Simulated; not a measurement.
# Ag2In2Se4, PBEsol: a self-consistent calculation at fixed positions

Program: an electronic-structure code (development build), plane waves with its own PAW datasets. The cell is a known structure type with other elements put in, at an estimated volume. It was generated, and needn't be a real material.

## Input

Lengths are in Å, energies in eV and positions fractional. Keys for the starting density, mixing and convergence are left out.

```yaml
crystal:
  lattice:
    - [0.0, 5.937422, 0.0]
    - [5.937422, 0.0, 0.0]
    - [2.968711, 2.968711, -5.825312]
  atoms:
    - { symbol: Ag, position: [0.0, 0.0, 0.0] }
    - { symbol: Ag, position: [0.75, 0.25, 0.5] }
    - { symbol: In, position: [0.5, 0.5, 0.0] }
    - { symbol: In, position: [0.25, 0.75, 0.5] }
    - { symbol: Se, position: [0.375, 0.37562, 0.75] }
    - { symbol: Se, position: [0.62438, 0.125, 0.25] }
    - { symbol: Se, position: [0.875, 0.87438, 0.75] }
    - { symbol: Se, position: [0.12562, 0.625, 0.25] }
kpoints:
  mp_grid: { grid: [4, 4, 3], shift: [0.5, 0.5, 0.0] }
magnetization:
  spin_polarized: false
scf:
  occupations: { method: cold, width: 0.0251 }
  lower_state_search: "off"
hamiltonian:
  pseudopotentials: { kind: paw }
  xc: pbesol
basis:
  ecutwfc: 420
```

## Result

- Free energy: -47794.9510 eV per cell, -5974.3689 eV per atom (its zero depends on the PAW datasets)
- Energy extrapolated to zero smearing: -47794.9510 eV per cell
- Valence electrons: 128
- k-points at the start of the run: 16
- Spin: not polarised

Electrons near each atom are the smooth valence density's integral over a sphere (radii in Å: Ag 1.40, In 1.40, Se 1.40). The spheres may overlap, only waves up to 11 Å⁻¹ are summed, and the values aren't ionic charges.

| Atom | Electrons |
|---|---|
| Ag 1 | 18.23 |
| Ag 2 | 18.23 |
| In 3 | 11.63 |
| In 4 | 11.63 |
| Se 5 | 15.18 |
| Se 6 | 15.18 |
| Se 7 | 15.18 |
| Se 8 | 15.18 |

Long-wave Fourier components of the smooth valence density, as its integral over the cell times exp(-iG·r), in electrons:

| h k l | d, Å | Re | Im |
|---|---|---|---|
| 0 1 0 | 5.290 | 5.87 | -5.87 |
| 0 1 1 | 5.290 | 5.87 | 5.87 |
| 1 0 0 | 5.290 | 5.87 | 5.87 |
| 1 0 1 | 5.290 | 5.87 | -5.87 |
| 1 1 0 | 3.406 | 44.1 | 47.0 |
| 1 1 2 | 3.406 | 44.1 | -47.0 |
| 1 -1 1 | 3.406 | 44.1 | 47.0 |
| 1 -1 -1 | 3.406 | 44.1 | -47.0 |
| 0 1 2 | 3.250 | 5.44 | -5.44 |
| 0 1 -1 | 3.250 | 5.44 | 5.44 |
| 1 0 2 | 3.250 | 5.44 | 5.44 |
| 1 0 -1 | 3.250 | 5.44 | -5.44 |
| 0 2 1 | 2.969 | -3.22 | 0.00 |
| 2 0 1 | 2.969 | -3.22 | 0.00 |

This state isn't known to be the ground state.
